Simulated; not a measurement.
# N4Be4Ca2, HSE06: a self-consistent calculation at fixed positions

Program: an electronic-structure code (development build), plane waves with its own PAW datasets. The cell matches entry 1535033 of the Crystallography Open Database, at 1.037 times its volume per atom.

## Input

Lengths are in Å, energies in eV and positions fractional. Keys for the starting density, mixing and convergence are left out.

```yaml
crystal:
  lattice:
    - [-2.814412, 2.814412, 3.48149]
    - [2.814412, -2.814412, 3.48149]
    - [2.814412, 2.814412, -3.48149]
  atoms:
    - { symbol: "N", position: [0.3312, 0.8312, 0.1624] }
    - { symbol: "N", position: [0.8312, 0.6688, 0.5] }
    - { symbol: "N", position: [0.6688, 0.1688, 0.8376] }
    - { symbol: "N", position: [0.1688, 0.3312, 0.5] }
    - { symbol: Be, position: [0.8794, 0.3794, 0.2588] }
    - { symbol: Be, position: [0.3794, 0.1206, 0.5] }
    - { symbol: Be, position: [0.1206, 0.6206, 0.7412] }
    - { symbol: Be, position: [0.6206, 0.8794, 0.5] }
    - { symbol: Ca, position: [0.25, 0.25, 0.0] }
    - { symbol: Ca, position: [0.75, 0.75, 0.0] }
kpoints:
  mp_grid: { grid: [3, 3, 3], shift: [0, 0, 0] }
magnetization:
  spin_polarized: false
scf:
  occupations: { method: fermi_dirac }
hamiltonian:
  pseudopotentials: { kind: paw }
  xc: hse06
total_charge: 2
basis:
  ecutwfc: 420
```

## Result

The hybrid ran on the mesh above. Its free energy and density were then corrected to a 4×4×5 mesh, by adding the change that a PBE run showed between the two meshes.

- Free energy: -5564.7848 eV per cell, -556.4785 eV per atom (its zero depends on the PAW datasets)
- Valence electrons: 46
- k-points at the start of the run: 6
- Spin: not polarised

Electrons near each atom are the smooth valence density's integral over a sphere (radii in Å: N 1.02, Be 1.31, Ca 1.40). The spheres may overlap, only waves up to 11 Å⁻¹ are summed, and the values aren't ionic charges.

| Atom | Electrons |
|---|---|
| N 1 | 4.90 |
| N 2 | 4.90 |
| N 3 | 4.90 |
| N 4 | 4.90 |
| Be 5 | 3.62 |
| Be 6 | 3.62 |
| Be 7 | 3.62 |
| Be 8 | 3.62 |
| Ca 9 | 8.33 |
| Ca 10 | 8.33 |

Long-wave Fourier components of the smooth valence density, as its integral over the cell times exp(-iG·r), in electrons:

| h k l | d, Å | Re | Im |
|---|---|---|---|
| 0 0 1 | 3.980 | 7.83 | 0.00 |
| 1 -1 0 | 3.980 | 7.83 | 0.00 |
| 1 1 -1 | 3.482 | 6.33 | 0.00 |
| 1 -1 1 | 2.814 | 4.00 | 0.00 |
| 1 -1 -1 | 2.814 | 4.00 | 0.00 |
| 0 2 -1 | 2.620 | -13.7 | 0.00 |
| 1 1 0 | 2.620 | -13.7 | 0.00 |
| 1 1 -2 | 2.620 | -13.7 | 0.00 |
| 2 0 -1 | 2.620 | -13.7 | 0.00 |
| 0 1 1 | 2.367 | 7.31 | 0.00 |
| 0 1 -2 | 2.367 | -7.31 | 0.00 |
| 1 0 1 | 2.367 | -7.31 | 0.00 |
| 1 -2 1 | 2.367 | 7.31 | 0.00 |
| 1 0 -2 | 2.367 | 7.31 | 0.00 |

This state isn't known to be the ground state.
